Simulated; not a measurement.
# Cs2TlNaF6, a composed functional: a self-consistent calculation at fixed positions

Program: an electronic-structure code (development build), plane waves with its own PAW datasets. The cell is a known structure type with other elements put in, at an estimated volume. It was generated, and needn't be a real material.

## Input

Lengths are in Å, energies in eV and positions fractional. Keys for the starting density, mixing and convergence are left out.

```yaml
crystal:
  lattice:
    - [0.0, 4.512196, 4.512196]
    - [4.512196, 0.0, 4.512196]
    - [4.512196, 4.512196, 0.0]
  atoms:
    - { symbol: Cs, position: [0.25, 0.25, 0.25] }
    - { symbol: Cs, position: [0.75, 0.75, 0.75] }
    - { symbol: Tl, position: [0.0, 0.0, 0.0] }
    - { symbol: Na, position: [0.5, 0.5, 0.5] }
    - { symbol: F, position: [0.771, 0.229, 0.229] }
    - { symbol: F, position: [0.229, 0.771, 0.229] }
    - { symbol: F, position: [0.229, 0.771, 0.771] }
    - { symbol: F, position: [0.771, 0.229, 0.771] }
    - { symbol: F, position: [0.229, 0.229, 0.771] }
    - { symbol: F, position: [0.771, 0.771, 0.229] }
kpoints:
  mp_grid: { grid: [2, 2, 2], shift: [0, 0, 0] }
magnetization:
  spin_polarized: false
scf:
  occupations: { method: fermi_dirac }
hamiltonian:
  pseudopotentials: { kind: paw }
  xc: { exchange: pbesol, correlation: pbesol, exx: { coeff: 0.125 } }
basis:
  ecutwfc: 420
```

## Result

The hybrid ran on the mesh above. Its free energy and density were then corrected to a 4×4×4 mesh, by adding the change that a PBEsol run showed between the two meshes.

- Free energy: -28810.2583 eV per cell, -2881.0258 eV per atom (its zero depends on the PAW datasets)
- Valence electrons: 82
- k-points at the start of the run: 3
- Spin: not polarised

Electrons near each atom are the smooth valence density's integral over a sphere (radii in Å: Cs 1.40, Tl 1.40, Na 1.40, F 0.96). The spheres may overlap, only waves up to 11 Å⁻¹ are summed, and the values aren't ionic charges.

| Atom | Electrons |
|---|---|
| Cs 1 | 6.69 |
| Cs 2 | 6.69 |
| Tl 3 | 11.69 |
| Na 4 | 8.23 |
| F 5 | 6.72 |
| F 6 | 6.72 |
| F 7 | 6.72 |
| F 8 | 6.72 |
| F 9 | 6.72 |
| F 10 | 6.72 |

Long-wave Fourier components of the smooth valence density, as the integral over the cell of the density times exp(-iG·r), in electrons:

| h k l | d, Å | Re | Im |
|---|---|---|---|
| 0 0 1 | 5.210 | 7.41 | 0.00 |
| 0 1 0 | 5.210 | 7.41 | 0.00 |
| 1 0 0 | 5.210 | 7.41 | 0.00 |
| 1 1 1 | 5.210 | 7.41 | 0.00 |
| 0 1 1 | 4.512 | 19.5 | 0.00 |
| 1 0 1 | 4.512 | 19.5 | 0.00 |
| 1 1 0 | 4.512 | 19.5 | 0.00 |
| 0 1 -1 | 3.191 | 10.2 | 0.00 |
| 1 0 -1 | 3.191 | 10.2 | 0.00 |
| 1 1 2 | 3.191 | 10.2 | 0.00 |
| 1 -1 0 | 3.191 | 10.2 | 0.00 |
| 1 2 1 | 3.191 | 10.2 | 0.00 |
| 2 1 1 | 3.191 | 10.2 | 0.00 |
| 0 1 2 | 2.721 | -1.46 | 0.00 |

This state isn't known to be the ground state.
